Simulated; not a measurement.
# Ce3TlBi2O4Cl2Hf2, PBE: a self-consistent calculation at fixed positions

Program: an electronic-structure code (development build), plane waves with its own PAW datasets. The cell is a stack of two films. It was generated, and needn't be a real material.

## Input

Lengths are in Å, energies in eV and positions fractional. Keys for the starting density, mixing and convergence are left out.

```yaml
crystal:
  lattice:
    - [5.315048, 0.034078, 0.038347]
    - [-0.033704, -5.331912, -0.000478]
    - [0.085364, 0.001076, 11.829147]
  atoms:
    - { symbol: Ce, position: [0.427583, 0.676887, 0.106114] }
    - { symbol: Ce, position: [0.935919, 0.194044, 0.103154] }
    - { symbol: Ce, position: [0.44505, 0.177191, 0.306044] }
    - { symbol: Tl, position: [0.926133, 0.70766, 0.293317] }
    - { symbol: Bi, position: [0.252214, 0.36884, 0.520583] }
    - { symbol: Bi, position: [0.259847, 0.843782, 0.696088] }
    - { symbol: O, position: [0.495591, 0.629208, 0.618119] }
    - { symbol: O, position: [0.003816, 0.107249, 0.609734] }
    - { symbol: O, position: [0.99766, 0.606547, 0.612349] }
    - { symbol: O, position: [0.478561, 0.129036, 0.616235] }
    - { symbol: Cl, position: [0.242484, 0.347879, 0.897999] }
    - { symbol: Cl, position: [0.739208, 0.852529, 0.88175] }
    - { symbol: Hf, position: [0.772667, 0.349464, 0.737859] }
    - { symbol: Hf, position: [0.749547, 0.852451, 0.490747] }
kpoints:
  mp_grid: { grid: [4, 4, 2], shift: [0.0, 0.0, 0.5] }
magnetization:
  spin_polarized: false
scf:
  occupations: { method: fermi_dirac }
  lower_state_search: "off"
hamiltonian:
  pseudopotentials: { kind: paw }
  xc: pbe
basis:
  ecutwfc: 420
```

## Result

- Free energy: -91834.6963 eV per cell, -6559.6212 eV per atom (its zero depends on the PAW datasets)
- Energy extrapolated to zero smearing: -91834.1600 eV per cell
- Valence electrons: 169
- k-points at the start of the run: 16
- Spin: not polarised

Electrons near each atom are the smooth valence density's integral over a sphere (radii in Å: Ce 1.40, Tl 1.40, Bi 1.40, O 0.95, Cl 1.28, Hf 1.40). The spheres may overlap, only waves up to 11 Å⁻¹ are summed, and the values aren't ionic charges.

| Atom | Electrons |
|---|---|
| Ce 1 | 9.31 |
| Ce 2 | 9.31 |
| Ce 3 | 9.42 |
| Tl 4 | 11.46 |
| Bi 5 | 13.04 |
| Bi 6 | 13.19 |
| O 7 | 5.80 |
| O 8 | 5.70 |
| O 9 | 5.74 |
| O 10 | 5.72 |
| Cl 11 | 6.16 |
| Cl 12 | 6.15 |
| Hf 13 | 23.60 |
| Hf 14 | 23.79 |

Long-wave Fourier components of the smooth valence density, as its integral over the cell times exp(-iG·r), in electrons:

| h k l | d, Å | Re | Im |
|---|---|---|---|
| 0 0 1 | 11.828 | -42.9 | 26.6 |
| 0 0 2 | 5.914 | -4.04 | -28.2 |
| 0 1 0 | 5.332 | -0.71 | 2.82 |
| 1 0 0 | 5.314 | 3.60 | 21.2 |
| 1 0 1 | 4.874 | -6.07 | -8.12 |
| 0 1 -1 | 4.861 | -20.7 | -3.22 |
| 0 1 1 | 4.861 | 5.01 | -20.1 |
| 1 0 -1 | 4.822 | 6.56 | -9.11 |
| 1 0 2 | 3.982 | -13.6 | -4.27 |
| 0 1 -2 | 3.960 | 14.0 | 11.2 |
| 0 1 2 | 3.960 | 9.97 | 17.3 |
| 0 0 3 | 3.943 | -2.58 | -2.51 |
| 1 0 -2 | 3.925 | 6.35 | -4.09 |
| 1 -1 0 | 3.788 | 5.34 | 7.33 |

This state isn't known to be the ground state.
